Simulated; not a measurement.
# TlMnO3, a composed functional: a self-consistent calculation at fixed positions

Program: an electronic-structure code (development build), plane waves with its own PAW datasets. The cell is a known structure type with other elements put in, at an estimated volume. It was generated, and needn't be a real material.

## Input

Lengths are in Å, energies in eV and positions fractional. Keys for the starting density, mixing and convergence are left out.

```yaml
crystal:
  lattice:
    - [3.89522606, 0.0, 0.0]
    - [0.0, 3.89522606, 0.0]
    - [0.0, 0.0, 3.89522606]
  atoms:
    - { symbol: Tl, position: [0.0, 0.0, 0.0] }
    - { symbol: Mn, position: [0.5, 0.5, 0.5], spin: 4.5 }
    - { symbol: O, position: [0.5, 0.5, 0.0] }
    - { symbol: O, position: [0.5, 0.0, 0.5] }
    - { symbol: O, position: [0.0, 0.5, 0.5] }
kpoints:
  mp_grid: { grid: [3, 3, 3], shift: [0, 0, 0] }
magnetization:
  spin_polarized: true
scf:
  occupations: { method: fermi_dirac }
hamiltonian:
  pseudopotentials: { kind: paw }
  xc:
    exchange: pbe
    correlation: pbe
    exx: { coeff: 0.174, omega: 0.304 }
basis:
  ecutwfc: 420
```

## Result

The hybrid ran on the mesh above. Its free energy and density were then corrected to a 5×5×5 mesh, by adding the change that a PBE run showed between the two meshes.

- Free energy: -17043.7989 eV per cell, -3408.7598 eV per atom (its zero depends on the PAW datasets)
- Valence electrons: 46
- k-points at the start of the run: 4
- Spin: collinear
- Total spin moment of the cell: about 2.8 μB

Electrons near each atom are the smooth valence density's integral over a sphere (radii in Å: Tl 1.40, Mn 1.40, O 0.95). The spheres may overlap, only waves up to 11 Å⁻¹ are summed, and the values aren't ionic charges. The spin moments are the program's own, from other spheres that don't overlap.

| Atom | Electrons | Spin moment, μB |
|---|---|---|
| Tl 1 | 10.98 | 0.00 |
| Mn 2 | 15.27 | 2.95 |
| O 3 | 5.63 | 0.00 |
| O 4 | 5.63 | 0.00 |
| O 5 | 5.63 | 0.00 |

Long-wave Fourier components of the smooth valence density, as the integral over the cell of the density times exp(-iG·r), in electrons:

| h k l | d, Å | Re | Im |
|---|---|---|---|
| 0 0 1 | 3.895 | -8.03 | 0.00 |
| 0 1 0 | 3.895 | -8.03 | 0.00 |
| 1 0 0 | 3.895 | -8.03 | 0.00 |
| 0 1 1 | 2.754 | 11.7 | 0.00 |
| 0 1 -1 | 2.754 | 11.7 | 0.00 |
| 1 0 1 | 2.754 | 11.7 | 0.00 |
| 1 0 -1 | 2.754 | 11.7 | 0.00 |
| 1 1 0 | 2.754 | 11.7 | 0.00 |
| 1 -1 0 | 2.754 | 11.7 | 0.00 |
| 1 1 1 | 2.249 | 6.91 | 0.00 |
| 1 1 -1 | 2.249 | 6.91 | 0.00 |
| 1 -1 1 | 2.249 | 6.91 | 0.00 |
| 1 -1 -1 | 2.249 | 6.91 | 0.00 |
| 0 0 2 | 1.948 | 19.6 | 0.00 |

This state isn't known to be the ground state. The atoms' spin moments are those before the correction to the finer mesh.
